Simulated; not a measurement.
# Mg3Ce, RPBE: a self-consistent calculation at fixed positions

Program: an electronic-structure code (development build), plane waves with its own PAW datasets. The cell matches entry 1524389 of the Crystallography Open Database, at 1.049 times its volume per atom.

## Input

Lengths are in Å, energies in eV and positions fractional. Keys for the starting density, mixing and convergence are left out.

```yaml
crystal:
  lattice:
    - [0.0, 3.78195559, 3.78195559]
    - [3.78195559, 0.0, 3.78195559]
    - [3.78195559, 3.78195559, 0.0]
  atoms:
    - { symbol: Mg, position: [0.25, 0.25, 0.25] }
    - { symbol: Mg, position: [0.75, 0.75, 0.75] }
    - { symbol: Mg, position: [0.5, 0.5, 0.5] }
    - { symbol: Ce, position: [0.0, 0.0, 0.0] }
kpoints:
  mp_grid: { grid: [4, 4, 4], shift: [0.0, 0.0, 0.0] }
magnetization:
  spin_polarized: false
scf:
  occupations: { method: fermi_dirac, width: 0.1361 }
  lower_state_search: "off"
hamiltonian:
  pseudopotentials: { kind: paw }
  xc: rpbe
basis:
  ecutwfc: 420
```

## Result

- Free energy: -12365.5409 eV per cell, -3091.3852 eV per atom (its zero depends on the PAW datasets)
- Energy extrapolated to zero smearing: -12365.2965 eV per cell
- Valence electrons: 42
- k-points at the start of the run: 8
- Spin: not polarised

Electrons near each atom are the smooth valence density's integral over a sphere (radii in Å: Mg 1.40, Ce 1.40). The spheres may overlap, only waves up to 11 Å⁻¹ are summed, and the values aren't ionic charges.

| Atom | Electrons |
|---|---|
| Mg 1 | 8.88 |
| Mg 2 | 8.88 |
| Mg 3 | 8.79 |
| Ce 4 | 9.34 |

Long-wave Fourier components of the smooth valence density, as its integral over the cell times exp(-iG·r), in electrons:

| h k l | d, Å | Re | Im |
|---|---|---|---|
| 0 0 1 | 4.367 | -0.92 | 0.00 |
| 0 1 0 | 4.367 | -0.92 | 0.00 |
| 1 0 0 | 4.367 | -0.92 | 0.00 |
| 1 1 1 | 4.367 | -0.92 | 0.00 |
| 0 1 1 | 3.782 | -1.53 | 0.00 |
| 1 0 1 | 3.782 | -1.53 | 0.00 |
| 1 1 0 | 3.782 | -1.53 | 0.00 |
| 0 1 -1 | 2.674 | 23.7 | 0.00 |
| 1 0 -1 | 2.674 | 23.7 | 0.00 |
| 1 1 2 | 2.674 | 23.7 | 0.00 |
| 1 -1 0 | 2.674 | 23.7 | 0.00 |
| 1 2 1 | 2.674 | 23.7 | 0.00 |
| 2 1 1 | 2.674 | 23.7 | 0.00 |
| 0 1 2 | 2.281 | -3.62 | 0.00 |

This state isn't known to be the ground state.
